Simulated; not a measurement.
# Te8Cd2Al4, a composed functional: a self-consistent calculation at fixed positions

Program: an electronic-structure code (development build), plane waves with its own PAW datasets. The cell is a slab in vacuum. It was generated, and needn't be a real material.

## Input

Lengths are in Å, energies in eV and positions fractional. Keys for the starting density, mixing and convergence are left out.

```yaml
crystal:
  lattice:
    - [7.442758, 0.0, 0.0]
    - [-2.596487, 6.752092, 0.0]
    - [0.0, 0.0, 23.76045217]
  atoms:
    - { symbol: Te, position: [0.717113, 0.470781, 0.44540302] }
    - { symbol: Te, position: [0.174094, 0.960049, 0.63956314] }
    - { symbol: Te, position: [0.257244, 0.548863, 0.35875292] }
    - { symbol: Te, position: [0.670986, 0.957636, 0.54740107] }
    - { symbol: Te, position: [0.140566, 0.953353, 0.44963081] }
    - { symbol: Te, position: [0.645863, 0.471894, 0.63768237] }
    - { symbol: Te, position: [0.743763, 0.961932, 0.3577373] }
    - { symbol: Te, position: [0.167198, 0.473333, 0.555002] }
    - { symbol: Cd, position: [0.337942, 0.375483, 0.44586665] }
    - { symbol: Cd, position: [0.814787, 0.834319, 0.6422627] }
    - { symbol: Al, position: [0.392434, 0.908545, 0.37119224] }
    - { symbol: Al, position: [0.850477, 0.358907, 0.54056732] }
    - { symbol: Al, position: [0.823822, 0.871533, 0.45110044] }
    - { symbol: Al, position: [0.296593, 0.341845, 0.63844693] }
kpoints:
  mp_grid: { grid: [3, 3, 1], shift: [0.5, 0.5, 0.0] }
magnetization:
  spin_polarized: false
scf:
  occupations: { method: cold, width: 0.1879 }
  lower_state_search: "off"
hamiltonian:
  pseudopotentials: { kind: paw }
  xc: { exchange: rpw86, correlation: lda }
efield:
  axis: 3
  dipole_correction: true
basis:
  ecutwfc: 420
```

## Result

- Free energy: -75686.9862 eV per cell, -5406.2133 eV per atom (its zero depends on the PAW datasets)
- Energy extrapolated to zero smearing: -75686.9903 eV per cell
- Valence electrons: 180
- k-points at the start of the run: 5
- Spin: not polarised

Electrons near each atom are the smooth valence density's integral over a sphere (radii in Å: Te 1.40, Cd 1.40, Al 1.40). The spheres may overlap, only waves up to 11 Å⁻¹ are summed, and the values aren't ionic charges.

| Atom | Electrons |
|---|---|
| Te 1 | 14.21 |
| Te 2 | 14.23 |
| Te 3 | 14.26 |
| Te 4 | 14.20 |
| Te 5 | 14.38 |
| Te 6 | 14.35 |
| Te 7 | 14.24 |
| Te 8 | 14.41 |
| Cd 9 | 18.83 |
| Cd 10 | 18.98 |
| Al 11 | 2.06 |
| Al 12 | 2.26 |
| Al 13 | 2.52 |
| Al 14 | 2.16 |

Long-wave Fourier components of the smooth valence density, as the integral over the cell of the density times exp(-iG·r), in electrons:

| h k l | d, Å | Re | Im |
|---|---|---|---|
| 0 0 1 | 23.761 | -141 | 8.14 |
| 0 0 2 | 11.880 | 52.0 | -6.24 |
| 0 0 3 | 7.920 | 26.3 | -7.10 |
| 1 0 0 | 6.947 | 0.76 | 3.23 |
| 0 1 0 | 6.752 | -3.68 | 13.7 |
| 1 0 1 | 6.668 | -14.3 | 8.16 |
| 1 0 -1 | 6.668 | 14.4 | -6.62 |
| 0 1 1 | 6.495 | -2.00 | 2.87 |
| 0 1 -1 | 6.495 | 14.5 | -13.8 |
| 1 -1 0 | 6.046 | 41.1 | 8.14 |
| 1 0 2 | 5.997 | 18.4 | -19.3 |
| 1 0 -2 | 5.997 | -22.1 | 0.76 |
| 0 0 4 | 5.940 | -50.8 | 23.6 |
| 0 1 2 | 5.870 | 1.07 | -24.4 |

This state isn't known to be the ground state.
